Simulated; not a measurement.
# WN2, PBE: a self-consistent calculation at fixed positions

Program: an electronic-structure code (development build), plane waves with its own PAW datasets. The cell is disordered. It was generated, and needn't be a real material.

## Input

Lengths are in Å, energies in eV and positions fractional. Keys for the starting density, mixing and convergence are left out.

```yaml
crystal:
  lattice:
    - [3.74746, -0.191422, 0.284984]
    - [-0.280798, 3.655656, -0.135228]
    - [0.346711, 0.380263, 3.068402]
  atoms:
    - { symbol: W, position: [0.785836, 0.178958, 0.272] }
    - { symbol: "N", position: [0.257189, 0.146273, 0.732174] }
    - { symbol: "N", position: [0.017793, 0.682491, 0.678827] }
kpoints:
  mp_grid: { grid: [5, 5, 6], shift: [0.5, 0.5, 0.5] }
magnetization:
  spin_polarized: false
scf:
  occupations: { method: fermi_dirac }
  lower_state_search: "off"
hamiltonian:
  pseudopotentials: { kind: paw }
  xc: pbe
basis:
  ecutwfc: 420
```

## Result

- Free energy: -11147.3691 eV per cell, -3715.7897 eV per atom (its zero depends on the PAW datasets)
- Energy extrapolated to zero smearing: -11147.3260 eV per cell
- Valence electrons: 24
- k-points at the start of the run: 75
- Spin: not polarised

Electrons near each atom are the smooth valence density's integral over a sphere (radii in Å: W 1.40, N 1.02). The spheres may overlap, only waves up to 11 Å⁻¹ are summed, and the values aren't ionic charges.

| Atom | Electrons |
|---|---|
| W 1 | 11.94 |
| N 2 | 4.61 |
| N 3 | 4.48 |

Long-wave Fourier components of the smooth valence density, as its integral over the cell times exp(-iG·r), in electrons:

| h k l | d, Å | Re | Im |
|---|---|---|---|
| 1 0 0 | 3.662 | 5.55 | 4.30 |
| 0 1 0 | 3.619 | 4.38 | -7.33 |
| 0 0 1 | 3.045 | -2.83 | -0.88 |
| 1 -1 0 | 2.786 | -4.39 | -0.46 |
| 1 0 1 | 2.599 | 7.52 | 0.63 |
| 0 1 1 | 2.457 | -5.03 | -1.85 |
| 1 1 0 | 2.404 | 2.27 | 2.19 |
| 0 1 -1 | 2.220 | 4.22 | 1.40 |
| 1 0 -1 | 2.148 | -7.64 | -1.04 |
| 1 -1 1 | 2.127 | 6.52 | 4.69 |
| 1 1 1 | 2.095 | 0.26 | -7.48 |
| 1 -1 -1 | 1.990 | -4.36 | -3.02 |
| 2 0 0 | 1.831 | -3.00 | 1.30 |
| 0 2 0 | 1.809 | -3.58 | -5.47 |

This state isn't known to be the ground state.
